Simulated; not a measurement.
# Al2CdTe4, a composed functional: a self-consistent calculation at fixed positions

Program: an electronic-structure code (development build), plane waves with its own PAW datasets. The cell is a known structure type with other elements put in, at an estimated volume. It was generated, and needn't be a real material.

## Input

Lengths are in Å, energies in eV and positions fractional. Keys for the starting density, mixing and convergence are left out.

```yaml
crystal:
  lattice:
    - [0.0, 6.008888, 0.0]
    - [6.008888, 0.0, 0.0]
    - [3.004444, 3.004444, -6.1196]
  atoms:
    - { symbol: Al, position: [0.5, 0.5, 0.0] }
    - { symbol: Cd, position: [0.0, 0.0, 0.0] }
    - { symbol: Al, position: [0.75, 0.25, 0.5] }
    - { symbol: Te, position: [0.375, 0.375, 0.75] }
    - { symbol: Te, position: [0.625, 0.125, 0.25] }
    - { symbol: Te, position: [0.875, 0.875, 0.75] }
    - { symbol: Te, position: [0.125, 0.625, 0.25] }
kpoints:
  mp_grid: { grid: [4, 4, 3], shift: [0.5, 0.5, 0.0] }
magnetization:
  spin_polarized: false
scf:
  occupations: { method: gaussian, width: 0.0636 }
  lower_state_search: "off"
hamiltonian:
  pseudopotentials: { kind: paw }
  xc: { exchange: r2scan, correlation: pbesol }
basis:
  ecutwfc: 500
```

## Result

- Free energy: -37383.1645 eV per cell, -5340.4521 eV per atom (its zero depends on the PAW datasets)
- Energy extrapolated to zero smearing: -37383.1645 eV per cell
- Valence electrons: 90
- k-points at the start of the run: 24
- Spin: not polarised

Electrons near each atom are the smooth valence density's integral over a sphere (radii in Å: Al 1.40, Cd 1.40, Te 1.40). The spheres may overlap, only waves up to 11 Å⁻¹ are summed, and the values aren't ionic charges.

| Atom | Electrons |
|---|---|
| Al 1 | 2.05 |
| Cd 2 | 18.99 |
| Al 3 | 2.05 |
| Te 4 | 14.28 |
| Te 5 | 14.28 |
| Te 6 | 14.28 |
| Te 7 | 14.28 |

Long-wave Fourier components of the smooth valence density, as its integral over the cell times exp(-iG·r), in electrons:

| h k l | d, Å | Re | Im |
|---|---|---|---|
| 0 0 1 | 6.120 | 17.8 | 0.00 |
| 0 1 0 | 5.394 | 15.6 | -1.61 |
| 1 0 0 | 5.394 | 15.6 | 1.61 |
| 0 1 1 | 5.394 | 15.6 | 1.61 |
| 1 0 1 | 5.394 | 15.6 | -1.61 |
| 1 1 1 | 4.249 | 15.9 | 0.00 |
| 1 -1 0 | 4.249 | 15.9 | 0.00 |
| 1 1 0 | 3.490 | 16.3 | 42.6 |
| 1 1 2 | 3.490 | 16.3 | -42.6 |
| 1 -1 1 | 3.490 | 16.3 | 42.6 |
| 1 -1 -1 | 3.490 | 16.3 | -42.6 |
| 0 1 2 | 3.375 | 13.8 | -0.52 |
| 0 1 -1 | 3.375 | 13.8 | 0.52 |
| 1 0 2 | 3.375 | 13.8 | 0.52 |

This state isn't known to be the ground state.
